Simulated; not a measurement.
# MnO3La, r2SCAN +U: a self-consistent calculation at fixed positions

Program: an electronic-structure code (development build), plane waves with its own PAW datasets. The cell is a known structure type with other elements put in, at an estimated volume. It was generated, and needn't be a real material.

## Input

Lengths are in Å, energies in eV and positions fractional. Keys for the starting density, mixing and convergence are left out.

```yaml
crystal:
  lattice:
    - [4.09801402, 0.0, 0.0]
    - [0.0, 4.09801402, 0.0]
    - [0.0, 0.0, 4.09801402]
  atoms:
    - { symbol: Mn, position: [0.0, 0.0, 0.0], spin: 4.0 }
    - { symbol: O, position: [0.5, 0.0, 0.0] }
    - { symbol: O, position: [0.0, 0.5, 0.0] }
    - { symbol: O, position: [0.0, 0.0, 0.5] }
    - { symbol: La, position: [0.5, 0.5, 0.5] }
kpoints:
  mp_grid: { grid: [5, 5, 5], shift: [0.0, 0.0, 0.0] }
magnetization:
  spin_polarized: true
scf:
  occupations: { method: fermi_dirac }
hamiltonian:
  pseudopotentials: { kind: paw }
  xc: r2scan
  hubbard:
    projectors: all-electron-ortho-atomic
    sites: [{ species: Mn, l: d, u_eff: 5.19 }]
basis:
  ecutwfc: 500
```

## Result

- Free energy: -11878.7253 eV per cell, -2375.7451 eV per atom (its zero depends on the PAW datasets)
- Energy extrapolated to zero smearing: -11878.7099 eV per cell
- Valence electrons: 44
- k-points at the start of the run: 10
- Spin: collinear
- Total spin moment of the cell: about 4.0 μB

Electrons near each atom are the smooth valence density's integral over a sphere (radii in Å: Mn 1.40, O 0.95, La 1.40). The spheres may overlap, only waves up to 11 Å⁻¹ are summed, and the values aren't ionic charges. The spin moments are the program's own, from other spheres that don't overlap.

| Atom | Electrons | Spin moment, μB |
|---|---|---|
| Mn 1 | 14.64 | 3.81 |
| O 2 | 5.66 | -0.12 |
| O 3 | 5.66 | -0.12 |
| O 4 | 5.66 | -0.12 |
| La 5 | 7.93 | 0.01 |

Eigenvalues of the Hubbard occupation matrices (spin up; spin down):

- Mn 1 3d: 0.83 0.83 1.00 1.00 1.00; 0.04 0.04 0.04 0.13 0.13

Long-wave Fourier components of the smooth valence density, as its integral over the cell times exp(-iG·r), in electrons:

| h k l | d, Å | Re | Im |
|---|---|---|---|
| 0 0 1 | 4.098 | 11.2 | 0.00 |
| 0 1 0 | 4.098 | 11.2 | 0.00 |
| 1 0 0 | 4.098 | 11.2 | 0.00 |
| 0 1 1 | 2.898 | 9.27 | 0.00 |
| 0 1 -1 | 2.898 | 9.27 | 0.00 |
| 1 0 1 | 2.898 | 9.27 | 0.00 |
| 1 0 -1 | 2.898 | 9.27 | 0.00 |
| 1 1 0 | 2.898 | 9.27 | 0.00 |
| 1 -1 0 | 2.898 | 9.27 | 0.00 |
| 1 1 1 | 2.366 | -4.87 | 0.00 |
| 1 1 -1 | 2.366 | -4.87 | 0.00 |
| 1 -1 1 | 2.366 | -4.87 | 0.00 |
| 1 -1 -1 | 2.366 | -4.87 | 0.00 |
| 0 0 2 | 2.049 | 18.6 | 0.00 |

This state isn't known to be the ground state.
